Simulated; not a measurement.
# Cl, a composed functional: a self-consistent calculation at fixed positions

Program: an electronic-structure code (development build), plane waves with its own PAW datasets. The system is an isolated atom, molecule or cluster in a periodic box.

## Input

Lengths are in Å, energies in eV and positions fractional. Keys for the starting density, mixing and convergence are left out.

```yaml
crystal:
  lattice:
    - [7.357574, 0.0, 0.0]
    - [0.0, 7.357574, 0.0]
    - [0.0, 0.0, 7.357574]
  atoms:
    - { symbol: Cl, position: [0.5, 0.5, 0.5], spin: 1.0 }
kpoints:
  mp_grid: { grid: [1, 1, 1], shift: [0.0, 0.0, 0.0] }
magnetization:
  spin_polarized: true
scf:
  occupations: { method: fermi_dirac }
hamiltonian:
  pseudopotentials: { kind: paw }
  xc:
    exchange: { pbe: { weight: 1.0, kappa: 1.054, mu: 0.1239 } }
    correlation: pbesol
basis:
  ecutwfc: 420
```

## Result

- Free energy: -1060.0672 eV per cell, -1060.0672 eV per atom (its zero depends on the PAW datasets)
- Energy extrapolated to zero smearing: -1059.9716 eV per cell
- Valence electrons: 7
- k-points at the start of the run: 1
- Spin: collinear
- Total spin moment of the cell: about 1.0 μB

Electrons near each atom are the smooth valence density's integral over a sphere (radii in Å: Cl 1.28). The spheres may overlap, only waves up to 11 Å⁻¹ are summed, and the values aren't ionic charges. The spin moments are the program's own, from other spheres that don't overlap.

| Atom | Electrons | Spin moment, μB |
|---|---|---|
| Cl 1 | 5.82 | 1.00 |

Long-wave Fourier components of the smooth valence density, as its integral over the cell times exp(-iG·r), in electrons:

| h k l | d, Å | Re | Im |
|---|---|---|---|
| 0 0 1 | 7.358 | -6.18 | 0.00 |
| 0 1 0 | 7.358 | -6.18 | 0.00 |
| 1 0 0 | 7.358 | -6.18 | 0.00 |
| 0 1 1 | 5.203 | 5.46 | 0.00 |
| 0 1 -1 | 5.203 | 5.46 | 0.00 |
| 1 0 1 | 5.203 | 5.46 | 0.00 |
| 1 0 -1 | 5.203 | 5.46 | 0.00 |
| 1 1 0 | 5.203 | 5.46 | 0.00 |
| 1 -1 0 | 5.203 | 5.46 | 0.00 |
| 1 1 1 | 4.248 | -4.84 | 0.00 |
| 1 1 -1 | 4.248 | -4.84 | 0.00 |
| 1 -1 1 | 4.248 | -4.84 | 0.00 |
| 1 -1 -1 | 4.248 | -4.84 | 0.00 |
| 0 0 2 | 3.679 | 4.30 | 0.00 |

This state isn't known to be the ground state.
